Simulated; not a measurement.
# Sb2Fe2Cl2S4, PBE0: a self-consistent calculation at fixed positions

Program: an electronic-structure code (development build), plane waves with its own PAW datasets. The cell is a known structure type with other elements put in, at an estimated volume. It was generated, and needn't be a real material.

## Input

Lengths are in Å, energies in eV and positions fractional. Keys for the starting density, mixing and convergence are left out.

```yaml
crystal:
  lattice:
    - [0.0, 3.781569, 0.0]
    - [6.223091, -1.890784, 0.0]
    - [0.180036, 0.0, -9.29201]
  atoms:
    - { symbol: Sb, position: [0.28673, 0.57346, 0.31185] }
    - { symbol: Sb, position: [0.71327, 0.42654, 0.68815] }
    - { symbol: Fe, position: [0.0, 0.0, 0.0] }
    - { symbol: Fe, position: [0.0, 0.0, 0.5] }
    - { symbol: Cl, position: [0.36487, 0.72974, 0.92411] }
    - { symbol: Cl, position: [0.63513, 0.27026, 0.07589] }
    - { symbol: S, position: [0.35424, 0.70848, 0.54971] }
    - { symbol: S, position: [0.64576, 0.29152, 0.45029] }
    - { symbol: S, position: [0.91539, 0.83078, 0.25877] }
    - { symbol: S, position: [0.08461, 0.16922, 0.74123] }
kpoints:
  mp_grid: { grid: [3, 2, 1], shift: [0, 0, 0] }
magnetization:
  spin_polarized: false
scf:
  occupations: { method: fermi_dirac }
hamiltonian:
  pseudopotentials: { kind: paw }
  xc: pbe0
basis:
  ecutwfc: 420
```

## Result

The hybrid ran on the mesh above. Its free energy and density were then corrected to a 5×3×2 mesh, by adding the change that a PBE run showed between the two meshes.

- Free energy: -27707.5117 eV per cell, -2770.7512 eV per atom (its zero depends on the PAW datasets)
- Valence electrons: 100
- k-points at the start of the run: 4
- Spin: not polarised

Electrons near each atom are the smooth valence density's integral over a sphere (radii in Å: Sb 1.40, Fe 1.40, Cl 1.28, S 1.32). The spheres may overlap, only waves up to 11 Å⁻¹ are summed, and the values aren't ionic charges.

| Atom | Electrons |
|---|---|
| Sb 1 | 13.05 |
| Sb 2 | 13.05 |
| Fe 3 | 14.91 |
| Fe 4 | 15.15 |
| Cl 5 | 6.17 |
| Cl 6 | 6.17 |
| S 7 | 5.40 |
| S 8 | 5.40 |
| S 9 | 5.38 |
| S 10 | 5.38 |

Long-wave Fourier components of the smooth valence density, as its integral over the cell times exp(-iG·r), in electrons:

| h k l | d, Å | Re | Im |
|---|---|---|---|
| 0 0 1 | 9.292 | -9.98 | 0.00 |
| 0 1 0 | 6.222 | 6.84 | 0.00 |
| 0 1 1 | 5.217 | 18.8 | 0.00 |
| 0 1 -1 | 5.124 | -1.16 | 0.00 |
| 0 0 2 | 4.646 | 15.4 | 0.00 |
| 0 1 2 | 3.758 | 22.3 | 0.00 |
| 0 1 -2 | 3.689 | 42.9 | 0.00 |
| 1 0 0 | 3.618 | 16.2 | 0.00 |
| 1 -1 0 | 3.618 | 16.2 | 0.00 |
| 1 0 1 | 3.378 | -9.75 | 0.00 |
| 1 -1 -1 | 3.378 | -9.75 | 0.00 |
| 1 -1 1 | 3.365 | 9.92 | 0.00 |
| 1 0 -1 | 3.365 | 9.93 | 0.00 |
| 0 2 0 | 3.111 | 19.2 | 0.00 |

This state isn't known to be the ground state.
